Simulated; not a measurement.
# Pd4Sb4Te3As, a composed functional: a self-consistent calculation at fixed positions

Program: an electronic-structure code (development build), plane waves with its own PAW datasets. The cell is a crystal's, with a point defect. It was generated, and needn't be a real material.

## Input

Lengths are in Å, energies in eV and positions fractional. Keys for the starting density, mixing and convergence are left out.

```yaml
crystal:
  lattice:
    - [6.240972, 0.001771, 0.003726]
    - [0.001771, 6.237044, 0.003081]
    - [0.003726, 0.003081, 6.219393]
  atoms:
    - { symbol: Pd, position: [0.979407, 0.969847, 0.978727] }
    - { symbol: Pd, position: [0.491505, 0.001711, 0.491277] }
    - { symbol: Pd, position: [0.486517, 0.488267, 0.98331] }
    - { symbol: Pd, position: [0.002654, 0.493153, 0.505025] }
    - { symbol: Sb, position: [0.616801, 0.663192, 0.622984] }
    - { symbol: Sb, position: [0.889542, 0.382145, 0.139304] }
    - { symbol: Sb, position: [0.107767, 0.883484, 0.353696] }
    - { symbol: Sb, position: [0.354349, 0.13915, 0.8652] }
    - { symbol: Te, position: [0.375888, 0.360631, 0.361948] }
    - { symbol: Te, position: [0.114204, 0.627185, 0.893951] }
    - { symbol: Te, position: [0.900191, 0.124179, 0.642772] }
    - { symbol: As, position: [0.635354, 0.854751, 0.124861] }
kpoints:
  mp_grid: { grid: [3, 3, 3], shift: [0.5, 0.0, 0.0] }
magnetization:
  spin_polarized: false
scf:
  occupations: { method: fermi_dirac }
  lower_state_search: "off"
hamiltonian:
  pseudopotentials: { kind: paw }
  xc: { exchange: r2scan, correlation: pbesol }
basis:
  ecutwfc: 500
```

## Result

- Free energy: -79892.4573 eV per cell, -6657.7048 eV per atom (its zero depends on the PAW datasets)
- Energy extrapolated to zero smearing: -79892.3791 eV per cell
- Valence electrons: 195
- k-points at the start of the run: 14
- Spin: not polarised

Electrons near each atom are the smooth valence density's integral over a sphere (radii in Å: Pd 1.40, Sb 1.40, Te 1.40, As 1.40). The spheres may overlap, only waves up to 11 Å⁻¹ are summed, and the values aren't ionic charges.

| Atom | Electrons |
|---|---|
| Pd 1 | 18.01 |
| Pd 2 | 17.75 |
| Pd 3 | 17.72 |
| Pd 4 | 17.71 |
| Sb 5 | 13.24 |
| Sb 6 | 13.30 |
| Sb 7 | 13.27 |
| Sb 8 | 13.25 |
| Te 9 | 14.35 |
| Te 10 | 14.52 |
| Te 11 | 14.46 |
| As 12 | 14.11 |

Long-wave Fourier components of the smooth valence density, as its integral over the cell times exp(-iG·r), in electrons:

| h k l | d, Å | Re | Im |
|---|---|---|---|
| 1 0 0 | 6.241 | 5.25 | -2.38 |
| 0 1 0 | 6.237 | 0.99 | 2.26 |
| 0 0 1 | 6.219 | 2.37 | 1.26 |
| 1 1 0 | 4.413 | -6.48 | 5.18 |
| 1 -1 0 | 4.410 | 8.07 | 2.47 |
| 1 0 1 | 4.408 | 2.95 | 2.95 |
| 0 1 1 | 4.406 | -2.70 | 7.53 |
| 1 0 -1 | 4.403 | 1.85 | -1.86 |
| 0 1 -1 | 4.402 | -4.09 | 2.84 |
| 1 1 1 | 3.602 | 26.5 | 13.2 |
| 1 -1 1 | 3.598 | 21.7 | 1.62 |
| 1 -1 -1 | 3.597 | 27.6 | -5.08 |
| 1 1 -1 | 3.596 | 23.5 | 5.19 |
| 2 0 0 | 3.120 | 52.8 | 4.91 |

This state isn't known to be the ground state.
